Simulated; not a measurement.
# Pd4Cl4Te4, a composed functional: a self-consistent calculation at fixed positions

Program: an electronic-structure code (development build), plane waves with its own PAW datasets. The cell is a known structure type with other elements put in, at an estimated volume. It was generated, and needn't be a real material.

## Input

Lengths are in Å, energies in eV and positions fractional. Keys for the starting density, mixing and convergence are left out.

```yaml
crystal:
  lattice:
    - [5.7784, 0.0, 0.0]
    - [0.0, 14.284063, 0.0]
    - [0.0, 0.0, 4.030661]
  atoms:
    - { symbol: Pd, position: [0.0208, 0.3135, 0.0] }
    - { symbol: Pd, position: [0.9792, 0.6865, 0.0] }
    - { symbol: Pd, position: [0.5208, 0.1865, 0.5] }
    - { symbol: Pd, position: [0.4792, 0.8135, 0.5] }
    - { symbol: Cl, position: [0.2636, 0.428, 0.0] }
    - { symbol: Cl, position: [0.7364, 0.572, 0.0] }
    - { symbol: Cl, position: [0.7636, 0.072, 0.5] }
    - { symbol: Cl, position: [0.2364, 0.928, 0.5] }
    - { symbol: Te, position: [0.245, 0.1563, 0.0] }
    - { symbol: Te, position: [0.755, 0.8437, 0.0] }
    - { symbol: Te, position: [0.745, 0.3437, 0.5] }
    - { symbol: Te, position: [0.255, 0.6563, 0.5] }
kpoints:
  mp_grid: { grid: [3, 2, 5], shift: [0.0, 0.5, 0.0] }
magnetization:
  spin_polarized: false
scf:
  occupations: { method: fermi_dirac }
  lower_state_search: "off"
hamiltonian:
  pseudopotentials: { kind: paw }
  xc: { exchange: { b88: 0.34, rpbe: 0.66 }, correlation: lyp }
basis:
  ecutwfc: 420
```

## Result

- Free energy: -60219.7364 eV per cell, -5018.3114 eV per atom (its zero depends on the PAW datasets)
- Energy extrapolated to zero smearing: -60219.5672 eV per cell
- Valence electrons: 164
- k-points at the start of the run: 6
- Spin: not polarised

Electrons near each atom are the smooth valence density's integral over a sphere (radii in Å: Pd 1.40, Cl 1.28, Te 1.40). The spheres may overlap, only waves up to 11 Å⁻¹ are summed, and the values aren't ionic charges.

| Atom | Electrons |
|---|---|
| Pd 1 | 17.48 |
| Pd 2 | 17.48 |
| Pd 3 | 17.48 |
| Pd 4 | 17.48 |
| Cl 5 | 6.29 |
| Cl 6 | 6.29 |
| Cl 7 | 6.29 |
| Cl 8 | 6.29 |
| Te 9 | 14.06 |
| Te 10 | 14.06 |
| Te 11 | 14.06 |
| Te 12 | 14.06 |

Long-wave Fourier components of the smooth valence density, as its integral over the cell times exp(-iG·r), in electrons:

| h k l | d, Å | Re | Im |
|---|---|---|---|
| 0 2 0 | 7.142 | -52.4 | 0.00 |
| 1 1 0 | 5.357 | -21.1 | 0.00 |
| 1 -1 0 | 5.357 | -21.1 | 0.00 |
| 1 2 0 | 4.492 | -23.2 | 0.00 |
| 1 -2 0 | 4.492 | 23.2 | 0.00 |
| 0 1 1 | 3.879 | -12.9 | 0.00 |
| 0 1 -1 | 3.879 | -12.9 | 0.00 |
| 1 3 0 | 3.675 | 47.8 | 0.00 |
| 1 -3 0 | 3.675 | 47.8 | 0.00 |
| 0 4 0 | 3.571 | -35.2 | 0.00 |
| 1 0 1 | 3.306 | 49.3 | 0.00 |
| 1 0 -1 | 3.306 | 49.3 | 0.00 |
| 1 1 1 | 3.221 | -45.4 | 0.00 |
| 1 1 -1 | 3.221 | -45.4 | 0.00 |

This state isn't known to be the ground state.
